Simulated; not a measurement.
# PtClS2, r2SCAN: a self-consistent calculation at fixed positions

Program: an electronic-structure code (development build), plane waves with its own PAW datasets. The cell is a known structure type with other elements put in, at an estimated volume. It was generated, and needn't be a real material.

## Input

Lengths are in Å, energies in eV and positions fractional. Keys for the starting density, mixing and convergence are left out.

```yaml
crystal:
  lattice:
    - [1.840656, 3.188103, 0.0]
    - [-1.840656, 3.188103, 0.0]
    - [0.0, -2.125402, 7.186001]
  atoms:
    - { symbol: Pt, position: [0.156, 0.156, 0.468] }
    - { symbol: Cl, position: [0.0, 0.0, 0.0] }
    - { symbol: S, position: [0.2713, 0.2713, 0.8139] }
    - { symbol: S, position: [0.7341, 0.7341, 0.2023] }
kpoints:
  mp_grid: { grid: [6, 6, 3], shift: [0.5, 0.5, 0.5] }
magnetization:
  spin_polarized: false
scf:
  occupations: { method: gaussian, width: 0.0111 }
  lower_state_search: "off"
hamiltonian:
  pseudopotentials: { kind: paw }
  xc: r2scan
basis:
  ecutwfc: 500
```

## Result

- Free energy: -15427.2306 eV per cell, -3856.8076 eV per atom (its zero depends on the PAW datasets)
- Energy extrapolated to zero smearing: -15427.2304 eV per cell
- Valence electrons: 37
- k-points at the start of the run: 33
- Spin: not polarised

Electrons near each atom are the smooth valence density's integral over a sphere (radii in Å: Pt 1.40, Cl 1.28, S 1.32). The spheres may overlap, only waves up to 11 Å⁻¹ are summed, and the values aren't ionic charges.

| Atom | Electrons |
|---|---|
| Pt 1 | 16.56 |
| Cl 2 | 6.14 |
| S 3 | 5.08 |
| S 4 | 5.02 |

Long-wave Fourier components of the smooth valence density, as its integral over the cell times exp(-iG·r), in electrons:

| h k l | d, Å | Re | Im |
|---|---|---|---|
| 0 0 1 | 7.186 | -6.41 | -3.43 |
| 0 0 2 | 3.593 | 10.7 | 5.38 |
| 1 1 -1 | 3.154 | 9.26 | 9.36 |
| 0 1 0 | 3.154 | 9.26 | -9.36 |
| 1 0 0 | 3.154 | 9.26 | -9.36 |
| 0 1 -1 | 3.057 | -5.75 | 9.99 |
| 1 1 0 | 3.057 | -5.74 | -9.99 |
| 1 0 -1 | 3.057 | -5.75 | 9.99 |
| 0 1 1 | 2.744 | -0.30 | 6.72 |
| 1 0 1 | 2.744 | -0.30 | 6.72 |
| 1 1 -2 | 2.744 | -0.30 | -6.71 |
| 1 1 1 | 2.563 | 2.35 | 9.18 |
| 0 1 -2 | 2.563 | 2.35 | -9.18 |
| 1 0 -2 | 2.563 | 2.35 | -9.18 |

This state isn't known to be the ground state.
